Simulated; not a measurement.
# Sr2C2O6, a composed functional: a self-consistent calculation at fixed positions

Program: an electronic-structure code (development build), plane waves with its own PAW datasets. The cell is a known structure type with other elements put in, at an estimated volume. It was generated, and needn't be a real material.

## Input

Lengths are in Å, energies in eV and positions fractional. Keys for the starting density, mixing and convergence are left out.

```yaml
crystal:
  lattice:
    - [2.614603, 4.528621, 0.0]
    - [-2.614603, 4.528621, 0.0]
    - [-2.614603, 1.509537, 6.04048]
  atoms:
    - { symbol: Sr, position: [0.0, 0.0, 0.0] }
    - { symbol: Sr, position: [0.5, 0.0, 0.5] }
    - { symbol: C, position: [0.25, 0.5, 0.75] }
    - { symbol: C, position: [0.75, 0.5, 0.25] }
    - { symbol: O, position: [0.5019, 0.2481, 0.75] }
    - { symbol: O, position: [0.25, 0.7519, 0.75] }
    - { symbol: O, position: [0.9981, 0.5, 0.75] }
    - { symbol: O, position: [0.4981, 0.7519, 0.25] }
    - { symbol: O, position: [0.75, 0.2481, 0.25] }
    - { symbol: O, position: [0.0019, 0.5, 0.25] }
kpoints:
  mp_grid: { grid: [4, 5, 3], shift: [0.5, 0.0, 0.5] }
magnetization:
  spin_polarized: false
scf:
  occupations: { method: fermi_dirac, width: 0.0186 }
  lower_state_search: "off"
hamiltonian:
  pseudopotentials: { kind: paw }
  xc: { exchange: r2scan, correlation: pbesol }
basis:
  ecutwfc: 500
```

## Result

- Free energy: -11056.5612 eV per cell, -1105.6561 eV per atom (its zero depends on the PAW datasets)
- Energy extrapolated to zero smearing: -11056.5612 eV per cell
- Valence electrons: 64
- k-points at the start of the run: 30
- Spin: not polarised

Electrons near each atom are the smooth valence density's integral over a sphere (radii in Å: Sr 1.40, C 1.06, O 0.95). The spheres may overlap, only waves up to 11 Å⁻¹ are summed, and the values aren't ionic charges.

| Atom | Electrons |
|---|---|
| Sr 1 | 8.05 |
| Sr 2 | 8.05 |
| C 3 | 5.58 |
| C 4 | 5.58 |
| O 5 | 5.97 |
| O 6 | 5.97 |
| O 7 | 5.97 |
| O 8 | 5.97 |
| O 9 | 5.97 |
| O 10 | 5.97 |

Long-wave Fourier components of the smooth valence density, as the integral over the cell of the density times exp(-iG·r), in electrons:

| h k l | d, Å | Re | Im |
|---|---|---|---|
| 1 0 -1 | 4.051 | -2.90 | 0.00 |
| 0 1 0 | 4.051 | -2.90 | 0.00 |
| 1 1 1 | 4.051 | -2.90 | 0.00 |
| 1 0 1 | 3.203 | 23.4 | 0.00 |
| 1 1 -1 | 3.203 | 23.4 | 0.00 |
| 0 1 2 | 3.203 | 23.4 | 0.00 |
| 0 0 2 | 3.020 | -22.0 | 0.00 |
| 2 1 0 | 2.615 | 2.56 | 0.00 |
| 1 2 1 | 2.615 | 2.56 | 0.00 |
| 1 -1 -1 | 2.615 | 2.56 | 0.00 |
| 1 2 0 | 2.400 | 15.4 | 0.00 |
| 1 -1 0 | 2.400 | -15.4 | 0.00 |
| 1 -1 -2 | 2.400 | 15.4 | 0.00 |
| 2 1 1 | 2.400 | 15.4 | 0.00 |

This state isn't known to be the ground state.
